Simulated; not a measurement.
# Co2O6La2, PBE: a self-consistent calculation at fixed positions

Program: an electronic-structure code (development build), plane waves with its own PAW datasets. The cell is a known structure type with other elements put in, at an estimated volume. It was generated, and needn't be a real material.

## Input

Lengths are in Å, energies in eV and positions fractional. Keys for the starting density, mixing and convergence are left out.

```yaml
crystal:
  lattice:
    - [0.0, 3.86850443, 3.86850443]
    - [3.86850443, 0.0, 3.86850443]
    - [3.86850443, 3.86850443, 0.0]
  atoms:
    - { symbol: Co, position: [0.0, 0.0, 0.0], spin: 4.0 }
    - { symbol: Co, position: [0.5, 0.5, 0.5], spin: 4.0 }
    - { symbol: O, position: [0.75, 0.25, 0.25] }
    - { symbol: O, position: [0.25, 0.75, 0.75] }
    - { symbol: O, position: [0.25, 0.75, 0.25] }
    - { symbol: O, position: [0.75, 0.25, 0.75] }
    - { symbol: O, position: [0.25, 0.25, 0.75] }
    - { symbol: O, position: [0.75, 0.75, 0.25] }
    - { symbol: La, position: [0.25, 0.25, 0.25] }
    - { symbol: La, position: [0.75, 0.75, 0.75] }
kpoints:
  mp_grid: { grid: [4, 4, 4], shift: [0.0, 0.0, 0.0] }
magnetization:
  spin_polarized: true
scf:
  occupations: { method: fermi_dirac, width: 0.0329 }
hamiltonian:
  pseudopotentials: { kind: paw }
  xc: pbe
basis:
  ecutwfc: 420
```

## Result

- Free energy: -26164.0997 eV per cell, -2616.4100 eV per atom (its zero depends on the PAW datasets)
- Energy extrapolated to zero smearing: -26164.0821 eV per cell
- Valence electrons: 92
- k-points at the start of the run: 8
- Spin: collinear
- Total spin moment of the cell: about 3.4 μB

Electrons near each atom are the smooth valence density's integral over a sphere (radii in Å: Co 1.39, O 0.95, La 1.40). The spheres may overlap, only waves up to 11 Å⁻¹ are summed, and the values aren't ionic charges. The spin moments are the program's own, from other spheres that don't overlap.

| Atom | Electrons | Spin moment, μB |
|---|---|---|
| Co 1 | 17.64 | 1.46 |
| Co 2 | 17.64 | 1.46 |
| O 3 | 5.68 | 0.04 |
| O 4 | 5.68 | 0.04 |
| O 5 | 5.68 | 0.04 |
| O 6 | 5.68 | 0.04 |
| O 7 | 5.68 | 0.04 |
| O 8 | 5.68 | 0.04 |
| La 9 | 8.04 | 0.00 |
| La 10 | 8.04 | 0.00 |

Long-wave Fourier components of the smooth valence density, as its integral over the cell times exp(-iG·r), in electrons:

| h k l | d, Å | Re | Im |
|---|---|---|---|
| 0 1 1 | 3.869 | 26.4 | 0.00 |
| 1 0 1 | 3.869 | 26.4 | 0.00 |
| 1 1 0 | 3.869 | 26.4 | 0.00 |
| 0 1 -1 | 2.735 | 22.0 | 0.00 |
| 1 0 -1 | 2.735 | 22.0 | 0.00 |
| 1 1 2 | 2.735 | 22.0 | 0.00 |
| 1 2 1 | 2.735 | 22.0 | 0.00 |
| 1 -1 0 | 2.735 | 22.0 | 0.00 |
| 2 1 1 | 2.735 | 22.0 | 0.00 |
| 0 0 2 | 2.233 | -4.19 | 0.00 |
| 0 2 0 | 2.233 | -4.19 | 0.00 |
| 2 0 0 | 2.233 | -4.19 | 0.00 |
| 2 2 2 | 2.233 | -4.19 | 0.00 |
| 0 2 2 | 1.934 | 38.1 | 0.00 |

This state isn't known to be the ground state.
